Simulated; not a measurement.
# Ru4Lu4Si4, a composed functional: a self-consistent calculation at fixed positions

Program: an electronic-structure code (development build), plane waves with its own PAW datasets. The cell is a known structure type with other elements put in, at an estimated volume. It was generated, and needn't be a real material.

## Input

Lengths are in Å, energies in eV and positions fractional. Keys for the starting density, mixing and convergence are left out.

```yaml
crystal:
  lattice:
    - [6.762638, 0.0, 0.0]
    - [0.0, 4.19039, 0.0]
    - [0.0, 0.0, 7.443855]
  atoms:
    - { symbol: Ru, position: [0.165, 0.25, 0.564] }
    - { symbol: Ru, position: [0.335, 0.75, 0.064] }
    - { symbol: Ru, position: [0.665, 0.25, 0.936] }
    - { symbol: Ru, position: [0.835, 0.75, 0.436] }
    - { symbol: Lu, position: [0.506, 0.25, 0.308] }
    - { symbol: Lu, position: [0.994, 0.75, 0.808] }
    - { symbol: Lu, position: [0.006, 0.25, 0.192] }
    - { symbol: Lu, position: [0.494, 0.75, 0.692] }
    - { symbol: Si, position: [0.789, 0.25, 0.601] }
    - { symbol: Si, position: [0.711, 0.75, 0.101] }
    - { symbol: Si, position: [0.289, 0.25, 0.899] }
    - { symbol: Si, position: [0.211, 0.75, 0.399] }
kpoints:
  mp_grid: { grid: [3, 4, 3], shift: [0.0, 0.0, 0.0] }
magnetization:
  spin_polarized: false
scf:
  occupations: { method: fermi_dirac }
  lower_state_search: "off"
hamiltonian:
  pseudopotentials: { kind: paw }
  xc: { exchange: pbe, correlation: pbe }
basis:
  ecutwfc: 420
```

## Result

- Free energy: -84997.5657 eV per cell, -7083.1305 eV per atom (its zero depends on the PAW datasets)
- Energy extrapolated to zero smearing: -84997.4482 eV per cell
- Valence electrons: 180
- k-points at the start of the run: 12
- Spin: not polarised

Electrons near each atom are the smooth valence density's integral over a sphere (radii in Å: Ru 1.40, Lu 1.40, Si 1.40). The spheres may overlap, only waves up to 11 Å⁻¹ are summed, and the values aren't ionic charges.

| Atom | Electrons |
|---|---|
| Ru 1 | 15.29 |
| Ru 2 | 15.29 |
| Ru 3 | 15.29 |
| Ru 4 | 15.29 |
| Lu 5 | 22.96 |
| Lu 6 | 22.96 |
| Lu 7 | 22.96 |
| Lu 8 | 22.96 |
| Si 9 | 3.65 |
| Si 10 | 3.65 |
| Si 11 | 3.65 |
| Si 12 | 3.65 |

Long-wave Fourier components of the smooth valence density, as its integral over the cell times exp(-iG·r), in electrons:

| h k l | d, Å | Re | Im |
|---|---|---|---|
| 1 0 1 | 5.005 | 3.63 | 0.00 |
| 1 0 -1 | 5.005 | 3.63 | 0.00 |
| 0 0 2 | 3.722 | -23.4 | 0.00 |
| 0 1 1 | 3.652 | -49.3 | 0.00 |
| 0 1 -1 | 3.652 | 49.3 | 0.00 |
| 2 0 0 | 3.381 | 47.2 | 0.00 |
| 1 0 2 | 3.261 | -22.6 | 0.00 |
| 1 0 -2 | 3.261 | 22.6 | 0.00 |
| 1 1 1 | 3.213 | 27.6 | 0.00 |
| 1 1 -1 | 3.213 | 27.6 | 0.00 |
| 1 -1 1 | 3.213 | -27.6 | 0.00 |
| 1 -1 -1 | 3.213 | -27.6 | 0.00 |
| 2 0 1 | 3.079 | 7.30 | 0.00 |
| 2 0 -1 | 3.079 | -7.30 | 0.00 |

This state isn't known to be the ground state.
